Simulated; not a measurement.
# Ba2CaTlO6, PBE: a self-consistent calculation at fixed positions

Program: an electronic-structure code (development build), plane waves with its own PAW datasets. The cell is a known structure type with other elements put in, at an estimated volume. It was generated, and needn't be a real material.

## Input

Lengths are in Å, energies in eV and positions fractional. Keys for the starting density, mixing and convergence are left out.

```yaml
crystal:
  lattice:
    - [0.0, 4.312214, 4.312214]
    - [4.312214, 0.0, 4.312214]
    - [4.312214, 4.312214, 0.0]
  atoms:
    - { symbol: Ba, position: [0.25, 0.25, 0.25] }
    - { symbol: Ba, position: [0.75, 0.75, 0.75] }
    - { symbol: Ca, position: [0.5, 0.5, 0.5] }
    - { symbol: Tl, position: [0.0, 0.0, 0.0] }
    - { symbol: O, position: [0.767, 0.233, 0.233] }
    - { symbol: O, position: [0.233, 0.767, 0.233] }
    - { symbol: O, position: [0.233, 0.767, 0.767] }
    - { symbol: O, position: [0.767, 0.233, 0.767] }
    - { symbol: O, position: [0.233, 0.233, 0.767] }
    - { symbol: O, position: [0.767, 0.767, 0.233] }
kpoints:
  mp_grid: { grid: [4, 4, 4], shift: [0.0, 0.0, 0.0] }
magnetization:
  spin_polarized: false
scf:
  occupations: { method: fermi_dirac }
  lower_state_search: "off"
hamiltonian:
  pseudopotentials: { kind: paw }
  xc: pbe
basis:
  ecutwfc: 420
```

## Result

- Free energy: -28565.2006 eV per cell, -2856.5201 eV per atom (its zero depends on the PAW datasets)
- Energy extrapolated to zero smearing: -28565.1071 eV per cell
- Valence electrons: 79
- k-points at the start of the run: 8
- Spin: not polarised

Electrons near each atom are the smooth valence density's integral over a sphere (radii in Å: Ba 1.40, Ca 1.40, Tl 1.40, O 0.95). The spheres may overlap, only waves up to 11 Å⁻¹ are summed, and the values aren't ionic charges.

| Atom | Electrons |
|---|---|
| Ba 1 | 7.32 |
| Ba 2 | 7.32 |
| Ca 3 | 8.69 |
| Tl 4 | 12.17 |
| O 5 | 5.60 |
| O 6 | 5.60 |
| O 7 | 5.60 |
| O 8 | 5.60 |
| O 9 | 5.60 |
| O 10 | 5.60 |

Long-wave Fourier components of the smooth valence density, as its integral over the cell times exp(-iG·r), in electrons:

| h k l | d, Å | Re | Im |
|---|---|---|---|
| 0 0 1 | 4.979 | 5.64 | 0.00 |
| 0 1 0 | 4.979 | 5.64 | 0.00 |
| 1 0 0 | 4.979 | 5.64 | 0.00 |
| 1 1 1 | 4.979 | 5.64 | 0.00 |
| 0 1 1 | 4.312 | 15.8 | 0.00 |
| 1 0 1 | 4.312 | 15.8 | 0.00 |
| 1 1 0 | 4.312 | 15.8 | 0.00 |
| 0 1 -1 | 3.049 | 10.8 | 0.00 |
| 1 0 -1 | 3.049 | 10.8 | 0.00 |
| 1 1 2 | 3.049 | 10.8 | 0.00 |
| 1 2 1 | 3.049 | 10.8 | 0.00 |
| 1 -1 0 | 3.049 | 10.8 | 0.00 |
| 2 1 1 | 3.049 | 10.8 | 0.00 |
| 0 1 2 | 2.600 | -0.06 | 0.00 |

This state isn't known to be the ground state.
